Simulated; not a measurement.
# V4Zr2, PBE: a self-consistent calculation at fixed positions

Program: an electronic-structure code (development build), plane waves with its own PAW datasets. The cell matches entry 1540829 of the Crystallography Open Database, at 1.050 times its volume per atom.

## Input

Lengths are in Å, energies in eV and positions fractional. Keys for the starting density, mixing and convergence are left out.

```yaml
crystal:
  lattice:
    - [0.0, 3.769668, 3.769668]
    - [3.769668, 0.0, 3.769668]
    - [3.769668, 3.769668, 0.0]
  atoms:
    - { symbol: V, position: [0.625, 0.625, 0.625] }
    - { symbol: V, position: [0.125, 0.625, 0.625] }
    - { symbol: V, position: [0.625, 0.625, 0.125] }
    - { symbol: V, position: [0.625, 0.125, 0.625] }
    - { symbol: Zr, position: [0.0, 0.0, 0.0] }
    - { symbol: Zr, position: [0.25, 0.25, 0.25] }
kpoints:
  mp_grid: { grid: [4, 4, 4], shift: [0.0, 0.0, 0.0] }
magnetization:
  spin_polarized: false
scf:
  occupations: { method: fermi_dirac }
  lower_state_search: "off"
hamiltonian:
  pseudopotentials: { kind: paw }
  xc: pbe
basis:
  ecutwfc: 420
```

## Result

- Free energy: -20017.0533 eV per cell, -3336.1755 eV per atom (its zero depends on the PAW datasets)
- Energy extrapolated to zero smearing: -20016.8235 eV per cell
- Valence electrons: 76
- k-points at the start of the run: 8
- Spin: not polarised

Electrons near each atom are the smooth valence density's integral over a sphere (radii in Å: V 1.40, Zr 1.40). The spheres may overlap, only waves up to 11 Å⁻¹ are summed, and the values aren't ionic charges.

| Atom | Electrons |
|---|---|
| V 1 | 12.25 |
| V 2 | 12.25 |
| V 3 | 12.25 |
| V 4 | 12.25 |
| Zr 5 | 9.99 |
| Zr 6 | 9.99 |

Long-wave Fourier components of the smooth valence density, as its integral over the cell times exp(-iG·r), in electrons:

| h k l | d, Å | Re | Im |
|---|---|---|---|
| 0 0 1 | 4.353 | -6.30 | 6.30 |
| 0 1 0 | 4.353 | -6.30 | 6.30 |
| 1 0 0 | 4.353 | -6.30 | 6.30 |
| 1 1 1 | 4.353 | -6.30 | -6.30 |
| 0 1 -1 | 2.666 | 10.2 | 0.00 |
| 1 0 -1 | 2.666 | 10.2 | 0.00 |
| 1 1 2 | 2.666 | 10.2 | 0.00 |
| 1 -1 0 | 2.666 | 10.2 | 0.00 |
| 1 2 1 | 2.666 | 10.2 | 0.00 |
| 2 1 1 | 2.666 | 10.2 | 0.00 |
| 0 1 2 | 2.273 | 13.2 | 13.2 |
| 0 2 1 | 2.273 | 13.2 | 13.2 |
| 1 0 2 | 2.273 | 13.2 | 13.2 |
| 1 1 -1 | 2.273 | 13.2 | -13.2 |

This state isn't known to be the ground state.
